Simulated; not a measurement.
# CH4, a composed functional: a self-consistent calculation at fixed positions

Program: an electronic-structure code (development build), plane waves with its own PAW datasets. The system is an isolated atom, molecule or cluster in a periodic box.

## Input

Lengths are in Å, energies in eV and positions fractional. Keys for the starting density, mixing and convergence are left out.

```yaml
crystal:
  lattice:
    - [9.89131, 0.0, 0.0]
    - [0.0, 10.001897, 0.0]
    - [0.0, 0.0, 10.084885]
  atoms:
    - { symbol: C, position: [0.470023768, 0.48674021, 0.500547255] }
    - { symbol: H, position: [0.576106541, 0.499159485, 0.481413444] }
    - { symbol: H, position: [0.46096589, 0.419206638, 0.584242983] }
    - { symbol: H, position: [0.423893459, 0.441828949, 0.415757017] }
    - { symbol: H, position: [0.425337781, 0.580793362, 0.522786571] }
kpoints:
  mp_grid: { grid: [1, 1, 1], shift: [0.0, 0.0, 0.0] }
magnetization:
  spin_polarized: false
scf:
  occupations: { method: fixed }
  lower_state_search: "off"
hamiltonian:
  pseudopotentials: { kind: paw }
  xc: { exchange: { b88: 0.79, rpw86: 0.21 }, correlation: pbe }
basis:
  ecutwfc: 420
```

## Result

- Free energy: -317.5356 eV per cell, -63.5071 eV per atom (its zero depends on the PAW datasets)
- Valence electrons: 8
- k-points at the start of the run: 1
- Spin: not polarised

Electrons near each atom are the smooth valence density's integral over a sphere (radii in Å: C 1.06, H 0.66). The spheres may overlap, only waves up to 11 Å⁻¹ are summed, and the values aren't ionic charges.

| Atom | Electrons |
|---|---|
| C 1 | 4.68 |
| H 2 | 0.90 |
| H 3 | 0.88 |
| H 4 | 0.90 |
| H 5 | 0.91 |

Long-wave Fourier components of the smooth valence density, as its integral over the cell times exp(-iG·r), in electrons:

| h k l | d, Å | Re | Im |
|---|---|---|---|
| 0 0 1 | 10.085 | -7.40 | 0.04 |
| 0 1 0 | 10.002 | -7.35 | -0.66 |
| 1 0 0 | 9.891 | -7.24 | -1.38 |
| 0 1 1 | 7.102 | 6.81 | 0.55 |
| 0 1 -1 | 7.102 | 6.81 | 0.54 |
| 1 0 1 | 7.062 | 6.71 | 1.17 |
| 1 0 -1 | 7.062 | 6.69 | 1.31 |
| 1 1 0 | 7.033 | 6.55 | 1.84 |
| 1 -1 0 | 7.033 | 6.78 | 0.60 |
| 1 1 1 | 5.769 | -6.12 | -1.54 |
| 1 1 -1 | 5.769 | -6.08 | -1.68 |
| 1 -1 1 | 5.769 | -6.26 | -0.59 |
| 1 -1 -1 | 5.769 | -6.27 | -0.56 |
| 0 0 2 | 5.042 | 5.86 | -0.06 |

This state isn't known to be the ground state.
